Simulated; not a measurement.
# AlCu2Mn, a composed functional: a self-consistent calculation at fixed positions

Program: an electronic-structure code (development build), plane waves with its own PAW datasets. The cell matches entry 5910083 of the Crystallography Open Database, at 1.032 times its volume per atom.

## Input

Lengths are in Å, energies in eV and positions fractional. Keys for the starting density, mixing and convergence are left out.

```yaml
crystal:
  lattice:
    - [0.0, 3.006096, 3.006096]
    - [3.006096, 0.0, 3.006096]
    - [3.006096, 3.006096, 0.0]
  atoms:
    - { symbol: Al, position: [0.0, 0.0, 0.0] }
    - { symbol: Cu, position: [0.25, 0.25, 0.25] }
    - { symbol: Cu, position: [0.75, 0.75, 0.75] }
    - { symbol: Mn, position: [0.5, 0.5, 0.5] }
kpoints:
  mp_grid: { grid: [5, 5, 5], shift: [0.0, 0.0, 0.0] }
magnetization:
  spin_polarized: false
scf:
  occupations: { method: gaussian, width: 0.032 }
  lower_state_search: "off"
hamiltonian:
  pseudopotentials: { kind: paw }
  xc:
    exchange: { pbe: { weight: 1.0, kappa: 0.877, mu: 0.1286 } }
    correlation: pbe
basis:
  ecutwfc: 420
```

## Result

- Free energy: -17561.4151 eV per cell, -4390.3538 eV per atom (its zero depends on the PAW datasets)
- Energy extrapolated to zero smearing: -17561.4120 eV per cell
- Valence electrons: 56
- k-points at the start of the run: 10
- Spin: not polarised

Electrons near each atom are the smooth valence density's integral over a sphere (radii in Å: Al 1.40, Cu 1.40, Mn 1.40). The spheres may overlap, only waves up to 11 Å⁻¹ are summed, and the values aren't ionic charges.

| Atom | Electrons |
|---|---|
| Al 1 | 2.25 |
| Cu 2 | 18.72 |
| Cu 3 | 18.72 |
| Mn 4 | 14.50 |

Long-wave Fourier components of the smooth valence density, as its integral over the cell times exp(-iG·r), in electrons:

| h k l | d, Å | Re | Im |
|---|---|---|---|
| 0 0 1 | 3.471 | -10.5 | 0.00 |
| 0 1 0 | 3.471 | -10.5 | 0.00 |
| 1 0 0 | 3.471 | -10.5 | 0.00 |
| 1 1 1 | 3.471 | -10.5 | 0.00 |
| 0 1 1 | 3.006 | -18.2 | 0.00 |
| 1 0 1 | 3.006 | -18.2 | 0.00 |
| 1 1 0 | 3.006 | -18.2 | 0.00 |
| 0 1 -1 | 2.126 | 31.5 | 0.00 |
| 1 0 -1 | 2.126 | 31.5 | 0.00 |
| 1 1 2 | 2.126 | 31.5 | 0.00 |
| 1 2 1 | 2.126 | 31.5 | 0.00 |
| 1 -1 0 | 2.126 | 31.5 | 0.00 |
| 2 1 1 | 2.126 | 31.5 | 0.00 |
| 0 1 2 | 1.813 | -6.88 | 0.00 |

This state isn't known to be the ground state.
